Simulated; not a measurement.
# Sr2FCdO6, LDA: a self-consistent calculation at fixed positions

Program: an electronic-structure code (development build), plane waves with its own PAW datasets. The cell is a known structure type with other elements put in, at an estimated volume, with no exact symmetry. It was generated, and needn't be a real material.

## Input

Lengths are in Å, energies in eV and positions fractional. Keys for the starting density, mixing and convergence are left out.

```yaml
crystal:
  lattice:
    - [-0.06709126, 5.5735912, -0.01534577]
    - [5.54393751, -0.06746626, -0.02506648]
    - [2.7543537, 2.76335988, -3.99654634]
  atoms:
    - { symbol: Sr, position: [0.241595, 0.746396, 0.505002] }
    - { symbol: Sr, position: [0.756416, 0.255349, 0.488254] }
    - { symbol: F, position: [0.997825, 0.993389, 0.001469] }
    - { symbol: Cd, position: [0.496264, 0.495319, 0.004485] }
    - { symbol: O, position: [0.244178, 0.230499, 0.51815] }
    - { symbol: O, position: [0.748556, 0.760332, 0.490718] }
    - { symbol: O, position: [0.203476, 0.262676, 0.025083] }
    - { symbol: O, position: [0.797021, 0.729412, 0.984384] }
    - { symbol: O, position: [0.271056, 0.784415, 0.994786] }
    - { symbol: O, position: [0.718059, 0.207565, 0.023292] }
kpoints:
  mp_grid: { grid: [4, 4, 5], shift: [0.5, 0.5, 0.5] }
magnetization:
  spin_polarized: false
scf:
  occupations: { method: fermi_dirac }
  lower_state_search: "off"
hamiltonian:
  pseudopotentials: { kind: paw }
  xc: lda
basis:
  ecutwfc: 420
```

## Result

- Free energy: -19120.9582 eV per cell, -1912.0958 eV per atom (its zero depends on the PAW datasets)
- Energy extrapolated to zero smearing: -19120.8222 eV per cell
- Valence electrons: 83
- k-points at the start of the run: 40
- Spin: not polarised

Electrons near each atom are the smooth valence density's integral over a sphere (radii in Å: Sr 1.40, F 0.96, Cd 1.40, O 0.95). The spheres may overlap, only waves up to 11 Å⁻¹ are summed, and the values aren't ionic charges.

| Atom | Electrons |
|---|---|
| Sr 1 | 8.04 |
| Sr 2 | 8.04 |
| F 3 | 6.42 |
| Cd 4 | 19.62 |
| O 5 | 5.44 |
| O 6 | 5.44 |
| O 7 | 5.47 |
| O 8 | 5.45 |
| O 9 | 5.44 |
| O 10 | 5.44 |

Long-wave Fourier components of the smooth valence density, as its integral over the cell times exp(-iG·r), in electrons:

| h k l | d, Å | Re | Im |
|---|---|---|---|
| 1 0 1 | 4.575 | -8.47 | 0.06 |
| 0 1 1 | 4.566 | -11.5 | 0.12 |
| 1 0 0 | 4.552 | -8.14 | -0.36 |
| 0 1 0 | 4.529 | -8.17 | -0.17 |
| 1 -1 0 | 3.978 | 18.4 | -0.79 |
| 0 0 1 | 3.976 | 19.1 | -1.35 |
| 1 1 1 | 3.883 | 18.6 | 0.70 |
| 1 -1 -1 | 2.816 | 16.7 | -0.60 |
| 1 -1 1 | 2.809 | 17.7 | -0.10 |
| 1 1 2 | 2.792 | 17.5 | 0.40 |
| 2 0 1 | 2.786 | 18.7 | 0.91 |
| 0 2 1 | 2.771 | 18.6 | 0.96 |
| 1 1 0 | 2.764 | 16.9 | 0.77 |
| 0 1 2 | 2.399 | -8.81 | 0.47 |

This state isn't known to be the ground state.
